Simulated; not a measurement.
# Sb4Se3C2, PBE with spin-orbit coupling: a self-consistent calculation at fixed positions

Program: an electronic-structure code (development build), plane waves with its own PAW datasets. The cell is a known structure type with other elements put in, then strained and with its atoms displaced. It was generated, and needn't be a real material.

## Input

Lengths are in Å, energies in eV and positions fractional. Keys for the starting density, mixing and convergence are left out.

```yaml
crystal:
  lattice:
    - [0.001915, 3.9286, 0.035162]
    - [6.757038, -1.961062, -0.049229]
    - [0.071804, 1.894047, -7.859984]
  atoms:
    - { symbol: Sb, position: [0.110466, 0.865972, 0.629055] }
    - { symbol: Sb, position: [0.889927, 0.152958, 0.368677] }
    - { symbol: Se, position: [0.010482, 0.010801, 0.993145] }
    - { symbol: C, position: [0.285003, 0.923011, 0.360684] }
    - { symbol: C, position: [0.716915, 0.066481, 0.630021] }
    - { symbol: Se, position: [0.407774, 0.557682, 0.78758] }
    - { symbol: Se, position: [0.633729, 0.445684, 0.232092] }
    - { symbol: Sb, position: [0.248482, 0.717124, 0.148502] }
    - { symbol: Sb, position: [0.716874, 0.263668, 0.850138] }
kpoints:
  mp_grid: { grid: [5, 3, 3], shift: [0.5, 0.5, 0.5] }
magnetization:
  noncollinear: true
  spin_orbit: true
scf:
  occupations: { method: fermi_dirac, width: 0.0124 }
hamiltonian:
  pseudopotentials: { kind: paw_fr }
  xc: pbe
basis:
  ecutwfc: 420
```

## Result

- Free energy: -42852.0619 eV per cell, -4761.3402 eV per atom (its zero depends on the PAW datasets)
- Energy extrapolated to zero smearing: -42852.0609 eV per cell
- Valence electrons: 116
- k-points at the start of the run: 23
- Spin: spinor wavefunctions, with every site's spin moment under 0.01 μB

Electrons near each atom are the smooth valence density's integral over a sphere (radii in Å: Sb 1.40, Se 1.40, C 1.06). The spheres may overlap, only waves up to 11 Å⁻¹ are summed, and the values aren't ionic charges.

| Atom | Electrons |
|---|---|
| Sb 1 | 13.07 |
| Sb 2 | 13.04 |
| Se 3 | 14.97 |
| C 4 | 3.62 |
| C 5 | 3.69 |
| Se 6 | 14.90 |
| Se 7 | 14.97 |
| Sb 8 | 13.04 |
| Sb 9 | 13.01 |

Long-wave Fourier components of the smooth valence density, as its integral over the cell times exp(-iG·r), in electrons:

| h k l | d, Å | Re | Im |
|---|---|---|---|
| 0 0 1 | 7.876 | 12.8 | 0.12 |
| 0 1 0 | 6.757 | 6.07 | -1.67 |
| 0 1 1 | 5.164 | -8.78 | 2.87 |
| 0 1 -1 | 5.094 | -5.24 | -2.71 |
| 0 0 2 | 3.938 | -19.4 | 3.88 |
| 1 -1 0 | 3.685 | 0.31 | -2.22 |
| 1 0 0 | 3.681 | 6.23 | 1.39 |
| 1 0 1 | 3.658 | 2.46 | -4.71 |
| 1 -1 1 | 3.650 | -0.02 | 4.55 |
| 0 1 2 | 3.423 | 60.1 | -1.78 |
| 0 1 -2 | 3.382 | 3.28 | 1.06 |
| 0 2 0 | 3.379 | 10.1 | -3.45 |
| 0 2 1 | 3.121 | 4.53 | -3.04 |
| 1 -1 -1 | 3.094 | 10.0 | -3.28 |

This state isn't known to be the ground state.
